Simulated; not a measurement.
# N8W2CuLi2, PBE +U: a self-consistent calculation at fixed positions

Program: an electronic-structure code (development build), plane waves with its own PAW datasets. The cell is disordered. It was generated, and needn't be a real material.

## Input

Lengths are in Å, energies in eV and positions fractional. Keys for the starting density, mixing and convergence are left out.

```yaml
crystal:
  lattice:
    - [5.013263, 0.627741, 0.581735]
    - [-0.095866, 5.81027, 0.285434]
    - [0.074672, 0.876786, 5.006757]
  atoms:
    - { symbol: "N", position: [0.528873, 0.78252, 0.060886] }
    - { symbol: "N", position: [0.16627, 0.726637, 0.060992] }
    - { symbol: W, position: [0.796404, 0.491938, 0.847767] }
    - { symbol: W, position: [0.306327, 0.632139, 0.505309] }
    - { symbol: Cu, position: [0.450332, 0.167592, 0.758137] }
    - { symbol: "N", position: [0.239636, 0.441369, 0.970917] }
    - { symbol: "N", position: [0.666535, 0.121551, 0.110296] }
    - { symbol: Li, position: [0.811331, 0.788085, 0.341898] }
    - { symbol: Li, position: [0.039113, 0.167827, 0.266426] }
    - { symbol: "N", position: [0.42358, 0.027589, 0.397562] }
    - { symbol: "N", position: [0.036694, 0.075884, 0.789061] }
    - { symbol: "N", position: [0.719624, 0.436302, 0.334555] }
    - { symbol: "N", position: [0.431818, 0.334197, 0.245909] }
kpoints:
  mp_grid: { grid: [4, 3, 4], shift: [0.0, 0.0, 0.5] }
magnetization:
  spin_polarized: false
scf:
  occupations: { method: fermi_dirac }
  lower_state_search: "off"
hamiltonian:
  pseudopotentials: { kind: paw }
  xc: pbe
  hubbard:
    projectors: all-electron-ortho-atomic
    sites:
      - { species: Cu, l: d, u_eff: 5.08 }
      - { species: W, l: d, u_eff: 1.51 }
basis:
  ecutwfc: 420
```

## Result

- Free energy: -30848.7945 eV per cell, -2372.9842 eV per atom (its zero depends on the PAW datasets)
- Energy extrapolated to zero smearing: -30848.6642 eV per cell
- Valence electrons: 93
- k-points at the start of the run: 24
- Spin: not polarised

Electrons near each atom are the smooth valence density's integral over a sphere (radii in Å: N 1.02, W 1.40, Cu 1.40, Li 1.40). The spheres may overlap, only waves up to 11 Å⁻¹ are summed, and the values aren't ionic charges.

| Atom | Electrons |
|---|---|
| N 1 | 4.47 |
| N 2 | 4.45 |
| W 3 | 11.94 |
| W 4 | 12.03 |
| Cu 5 | 18.57 |
| N 6 | 4.65 |
| N 7 | 4.58 |
| Li 8 | 3.28 |
| Li 9 | 3.07 |
| N 10 | 4.59 |
| N 11 | 4.32 |
| N 12 | 4.57 |
| N 13 | 4.66 |

Eigenvalues of the Hubbard occupation matrices (for one spin):

- W 3 5d: 0.35 0.38 0.42 0.50 0.57
- W 4 5d: 0.34 0.41 0.47 0.50 0.52
- Cu 5 3d: 0.94 0.95 0.97 0.99 0.99

Long-wave Fourier components of the smooth valence density, as its integral over the cell times exp(-iG·r), in electrons:

| h k l | d, Å | Re | Im |
|---|---|---|---|
| 0 1 0 | 5.656 | -7.10 | -11.4 |
| 1 0 0 | 5.012 | -21.7 | -7.30 |
| 0 0 1 | 4.918 | 5.69 | 10.4 |
| 0 1 1 | 4.163 | 11.8 | -2.29 |
| 1 1 0 | 3.916 | -4.13 | 7.37 |
| 1 0 1 | 3.758 | 6.74 | 3.48 |
| 1 -1 0 | 3.606 | -9.66 | -14.7 |
| 1 1 1 | 3.507 | -6.79 | -11.6 |
| 0 1 -1 | 3.381 | -12.2 | -6.49 |
| 1 0 -1 | 3.306 | 0.82 | 11.1 |
| 1 -1 -1 | 2.966 | -15.2 | -0.03 |
| 1 -1 1 | 2.853 | 14.1 | -3.58 |
| 0 2 0 | 2.828 | -1.57 | -18.3 |
| 1 1 -1 | 2.754 | -2.01 | 9.25 |

This state isn't known to be the ground state.
